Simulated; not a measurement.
# H6Hf3, a composed functional: a self-consistent calculation at fixed positions

Program: an electronic-structure code (development build), plane waves with its own PAW datasets. The cell is a slab in vacuum. It was generated, and needn't be a real material.

## Input

Lengths are in Å, energies in eV and positions fractional. Keys for the starting density, mixing and convergence are left out.

```yaml
crystal:
  lattice:
    - [3.363367, 0.0, 0.0]
    - [-0.364178, 3.305542, 0.0]
    - [0.0, 0.0, 16.483756]
  atoms:
    - { symbol: H, position: [0.652777, 0.888479, 0.106342] }
    - { symbol: H, position: [0.162914, 0.37985, 0.263224] }
    - { symbol: H, position: [0.679199, 0.898115, 0.403115] }
    - { symbol: H, position: [0.121326, 0.393709, 0.11306] }
    - { symbol: H, position: [0.645769, 0.887589, 0.261584] }
    - { symbol: H, position: [0.169458, 0.360834, 0.405335] }
    - { symbol: Hf, position: [0.11573, 0.872787, 0.037396] }
    - { symbol: Hf, position: [0.634349, 0.393467, 0.190115] }
    - { symbol: Hf, position: [0.128601, 0.866335, 0.330566] }
kpoints:
  mp_grid: { grid: [5, 5, 1], shift: [0.5, 0.0, 0.0] }
magnetization:
  spin_polarized: false
scf:
  occupations: { method: fermi_dirac }
  lower_state_search: "off"
hamiltonian:
  pseudopotentials: { kind: paw }
  xc: { exchange: { pbe: 0.64, slater: 0.36 }, correlation: pbe }
basis:
  ecutwfc: 420
```

## Result

- Free energy: -46903.9418 eV per cell, -5211.5491 eV per atom (its zero depends on the PAW datasets)
- Energy extrapolated to zero smearing: -46903.8873 eV per cell
- Valence electrons: 84
- k-points at the start of the run: 13
- Spin: not polarised

Electrons near each atom are the smooth valence density's integral over a sphere (radii in Å: H 0.66, Hf 1.40). The spheres may overlap, only waves up to 11 Å⁻¹ are summed, and the values aren't ionic charges.

| Atom | Electrons |
|---|---|
| H 1 | 0.70 |
| H 2 | 0.74 |
| H 3 | 0.64 |
| H 4 | 0.70 |
| H 5 | 0.73 |
| H 6 | 0.63 |
| Hf 7 | 23.85 |
| Hf 8 | 24.09 |
| Hf 9 | 24.05 |

Long-wave Fourier components of the smooth valence density, as its integral over the cell times exp(-iG·r), in electrons:

| h k l | d, Å | Re | Im |
|---|---|---|---|
| 0 0 1 | 16.484 | 21.5 | -56.4 |
| 0 0 2 | 8.242 | -9.80 | -6.81 |
| 0 0 3 | 5.495 | 19.3 | -5.44 |
| 0 0 4 | 4.121 | 3.20 | -14.6 |
| 1 0 0 | 3.343 | 14.2 | -11.5 |
| 0 1 0 | 3.305 | 10.6 | 15.1 |
| 0 0 5 | 3.297 | 13.6 | 2.56 |
| 1 0 1 | 3.276 | 1.04 | -3.23 |
| 1 0 -1 | 3.276 | 4.28 | 2.71 |
| 0 1 1 | 3.241 | 5.33 | 1.70 |
| 0 1 -1 | 3.241 | -3.26 | 2.38 |
| 1 0 2 | 3.098 | 28.4 | -0.91 |
| 1 0 -2 | 3.098 | -0.68 | -25.4 |
| 0 1 2 | 3.068 | 2.11 | 26.0 |

This state isn't known to be the ground state.
